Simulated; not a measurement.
# ReF6Rb2, r2SCAN: a self-consistent calculation at fixed positions

Program: an electronic-structure code (development build), plane waves with its own PAW datasets. The cell is strained, with displaced atoms. It was generated, and needn't be a real material.

## Input

Lengths are in Å, energies in eV and positions fractional. Keys for the starting density, mixing and convergence are left out.

```yaml
crystal:
  lattice:
    - [2.970998, 5.152998, -0.019778]
    - [-3.142926, 5.252261, 0.169637]
    - [-0.149118, 0.068114, 4.781201]
  atoms:
    - { symbol: Re, position: [0.996969, 0.003349, 0.999698] }
    - { symbol: F, position: [0.311156, 0.851103, 0.231324] }
    - { symbol: F, position: [0.85958, 0.323606, 0.22379] }
    - { symbol: F, position: [0.854574, 0.817401, 0.210537] }
    - { symbol: F, position: [0.147149, 0.167988, 0.773357] }
    - { symbol: F, position: [0.130209, 0.719817, 0.787399] }
    - { symbol: F, position: [0.682892, 0.171969, 0.77202] }
    - { symbol: Rb, position: [0.343202, 0.311828, 0.271528] }
    - { symbol: Rb, position: [0.640197, 0.682814, 0.662287] }
kpoints:
  mp_grid: { grid: [4, 4, 4], shift: [0.5, 0.0, 0.5] }
magnetization:
  spin_polarized: false
scf:
  occupations: { method: gaussian, width: 0.079 }
  lower_state_search: "off"
hamiltonian:
  pseudopotentials: { kind: paw }
  xc: r2scan
basis:
  ecutwfc: 500
```

## Result

- Free energy: -22300.7303 eV per cell, -2477.8589 eV per atom (its zero depends on the PAW datasets)
- Energy extrapolated to zero smearing: -22300.6803 eV per cell
- Valence electrons: 75
- k-points at the start of the run: 32
- Spin: not polarised

Electrons near each atom are the smooth valence density's integral over a sphere (radii in Å: Re 1.40, F 0.96, Rb 1.40). The spheres may overlap, only waves up to 11 Å⁻¹ are summed, and the values aren't ionic charges.

| Atom | Electrons |
|---|---|
| Re 1 | 14.23 |
| F 2 | 6.77 |
| F 3 | 6.71 |
| F 4 | 6.75 |
| F 5 | 6.76 |
| F 6 | 6.78 |
| F 7 | 6.76 |
| Rb 8 | 7.45 |
| Rb 9 | 7.46 |

Long-wave Fourier components of the smooth valence density, as the integral over the cell of the density times exp(-iG·r), in electrons:

| h k l | d, Å | Re | Im |
|---|---|---|---|
| 0 1 0 | 5.337 | 15.3 | -0.04 |
| 1 1 0 | 5.199 | 13.3 | -1.86 |
| 1 0 0 | 5.192 | 15.3 | 0.01 |
| 0 0 1 | 4.773 | 13.8 | -0.90 |
| 0 1 1 | 3.684 | 12.7 | 0.37 |
| 1 0 -1 | 3.584 | 14.1 | -1.06 |
| 1 1 1 | 3.564 | 10.7 | 5.37 |
| 1 1 -1 | 3.469 | 13.0 | -0.24 |
| 1 0 1 | 3.448 | 13.3 | -0.88 |
| 0 1 -1 | 3.444 | 10.5 | -2.50 |
| 1 2 0 | 3.055 | 6.06 | 0.78 |
| 1 -1 0 | 3.051 | 6.35 | -2.66 |
| 2 1 0 | 2.974 | 5.40 | 0.35 |
| 0 2 0 | 2.668 | -16.0 | 1.84 |

This state isn't known to be the ground state.
